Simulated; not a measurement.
# Sb3CuHf2Sr3Cd3, PBEsol: a self-consistent calculation at fixed positions

Program: an electronic-structure code (development build), plane waves with its own PAW datasets. The cell is a stack of two films. It was generated, and needn't be a real material.

## Input

Lengths are in Å, energies in eV and positions fractional. Keys for the starting density, mixing and convergence are left out.

```yaml
crystal:
  lattice:
    - [3.823241, -0.064789, 0.002649]
    - [0.064789, -4.043432, 0.008932]
    - [0.013883, -0.046815, 20.690284]
  atoms:
    - { symbol: Sb, position: [0.815928, 0.738502, 0.048056] }
    - { symbol: Cu, position: [0.348536, 0.300936, 0.044316] }
    - { symbol: Hf, position: [0.916848, 0.263482, 0.351733] }
    - { symbol: Hf, position: [0.45588, 0.711118, 0.163102] }
    - { symbol: Sb, position: [0.905209, 0.260314, 0.209257] }
    - { symbol: Sb, position: [0.384621, 0.7561, 0.294018] }
    - { symbol: Sr, position: [0.365036, 0.479416, 0.457233] }
    - { symbol: Sr, position: [0.348218, 0.422626, 0.650317] }
    - { symbol: Sr, position: [0.378827, 0.555663, 0.856171] }
    - { symbol: Cd, position: [0.920074, 0.983953, 0.562621] }
    - { symbol: Cd, position: [0.832311, 0.032428, 0.7599] }
    - { symbol: Cd, position: [0.887677, 0.017021, 0.945568] }
kpoints:
  mp_grid: { grid: [5, 5, 1], shift: [0.5, 0.0, 0.0] }
magnetization:
  spin_polarized: false
scf:
  occupations: { method: fermi_dirac }
  lower_state_search: "off"
hamiltonian:
  pseudopotentials: { kind: paw }
  xc: pbesol
basis:
  ecutwfc: 420
```

## Result

- Free energy: -92037.6241 eV per cell, -7669.8020 eV per atom (its zero depends on the PAW datasets)
- Energy extrapolated to zero smearing: -92037.4708 eV per cell
- Valence electrons: 206
- k-points at the start of the run: 13
- Spin: not polarised

Electrons near each atom are the smooth valence density's integral over a sphere (radii in Å: Sb 1.40, Cu 1.40, Hf 1.40, Sr 1.40, Cd 1.40). The spheres may overlap, only waves up to 11 Å⁻¹ are summed, and the values aren't ionic charges.

| Atom | Electrons |
|---|---|
| Sb 1 | 13.38 |
| Cu 2 | 18.44 |
| Hf 3 | 23.96 |
| Hf 4 | 24.07 |
| Sb 5 | 13.33 |
| Sb 6 | 13.30 |
| Sr 7 | 8.14 |
| Sr 8 | 8.06 |
| Sr 9 | 8.05 |
| Cd 10 | 18.75 |
| Cd 11 | 18.71 |
| Cd 12 | 18.93 |

Long-wave Fourier components of the smooth valence density, as its integral over the cell times exp(-iG·r), in electrons:

| h k l | d, Å | Re | Im |
|---|---|---|---|
| 0 0 1 | 20.690 | 22.5 | -33.8 |
| 0 0 2 | 10.345 | -3.50 | -9.78 |
| 0 0 3 | 6.897 | 13.2 | -0.26 |
| 0 0 4 | 5.173 | 3.69 | -18.7 |
| 0 0 5 | 4.138 | 18.8 | 34.4 |
| 0 1 0 | 4.042 | 16.9 | -9.89 |
| 0 1 1 | 3.970 | 2.38 | 39.4 |
| 0 1 -1 | 3.963 | -3.98 | -14.4 |
| 1 0 0 | 3.822 | 15.4 | 17.8 |
| 0 1 2 | 3.770 | 25.2 | -0.85 |
| 1 0 1 | 3.759 | -30.5 | 13.9 |
| 0 1 -2 | 3.759 | -17.8 | -8.12 |
| 1 0 -1 | 3.757 | -6.43 | -15.3 |
| 1 0 2 | 3.586 | -1.97 | 18.6 |

This state isn't known to be the ground state.
